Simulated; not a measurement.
# Ge2Gd2Ti2, PBEsol +U: a self-consistent calculation at fixed positions

Program: an electronic-structure code (development build), plane waves with its own PAW datasets. The cell is a known structure type with other elements put in, at an estimated volume. It was generated, and needn't be a real material.

## Input

Lengths are in Å, energies in eV and positions fractional. Keys for the starting density, mixing and convergence are left out.

```yaml
crystal:
  lattice:
    - [4.14174325, 0.0, 0.0]
    - [0.0, 4.14174325, 0.0]
    - [0.0, 0.0, 7.79555569]
  atoms:
    - { symbol: Ge, position: [0.25, 0.25, 0.253] }
    - { symbol: Ge, position: [0.75, 0.75, 0.747] }
    - { symbol: Gd, position: [0.25, 0.25, 0.658] }
    - { symbol: Gd, position: [0.75, 0.75, 0.342] }
    - { symbol: Ti, position: [0.75, 0.25, 0.0] }
    - { symbol: Ti, position: [0.25, 0.75, 0.0] }
kpoints:
  mp_grid: { grid: [4, 4, 3], shift: [0.0, 0.0, 0.5] }
magnetization:
  spin_polarized: false
scf:
  occupations: { method: fermi_dirac }
hamiltonian:
  pseudopotentials: { kind: paw }
  xc: pbesol
  hubbard:
    projectors: all-electron-ortho-atomic
    sites:
      - { species: Gd, l: f, u_eff: 6.18 }
      - { species: Ti, l: d, u_eff: 4.82 }
basis:
  ecutwfc: 420
```

## Result

- Free energy: -31887.3611 eV per cell, -5314.5602 eV per atom (its zero depends on the PAW datasets)
- Energy extrapolated to zero smearing: -31887.2493 eV per cell
- Valence electrons: 88
- k-points at the start of the run: 26 (the crystal's symmetry wasn't imposed)
- Spin: not polarised

Electrons near each atom are the smooth valence density's integral over a sphere (radii in Å: Ge 1.40, Gd 1.40, Ti 1.40). The spheres may overlap, only waves up to 11 Å⁻¹ are summed, and the values aren't ionic charges.

| Atom | Electrons |
|---|---|
| Ge 1 | 13.14 |
| Ge 2 | 13.14 |
| Gd 3 | 16.02 |
| Gd 4 | 16.02 |
| Ti 5 | 10.68 |
| Ti 6 | 10.68 |

Eigenvalues of the Hubbard occupation matrices (for one spin):

- Gd 3 4f: 0.00 0.00 0.00 0.97 0.97 0.98 0.98
- Gd 4 4f: 0.00 0.00 0.00 0.97 0.97 0.98 0.98
- Ti 5 3d: 0.11 0.13 0.15 0.26 0.67
- Ti 6 3d: 0.11 0.13 0.15 0.26 0.67

Long-wave Fourier components of the smooth valence density, as its integral over the cell times exp(-iG·r), in electrons:

| h k l | d, Å | Re | Im |
|---|---|---|---|
| 0 0 1 | 7.796 | 3.60 | 0.00 |
| 0 0 2 | 3.898 | -15.3 | 0.00 |
| 0 1 1 | 3.658 | -0.99 | 0.00 |
| 0 1 -1 | 3.658 | 0.99 | 0.00 |
| 1 0 1 | 3.658 | -0.99 | 0.00 |
| 1 0 -1 | 3.658 | 0.99 | 0.00 |
| 1 1 0 | 2.929 | -26.0 | 0.00 |
| 1 -1 0 | 2.929 | 25.9 | 0.00 |
| 0 1 2 | 2.838 | -17.9 | 0.00 |
| 0 1 -2 | 2.838 | 17.9 | 0.00 |
| 1 0 2 | 2.838 | -17.9 | 0.00 |
| 1 0 -2 | 2.838 | 17.9 | 0.00 |
| 1 1 1 | 2.742 | 24.4 | 0.00 |
| 1 1 -1 | 2.742 | 24.4 | 0.00 |

A later search on this cell and these settings reached a lower state, so the state above isn't the ground state.
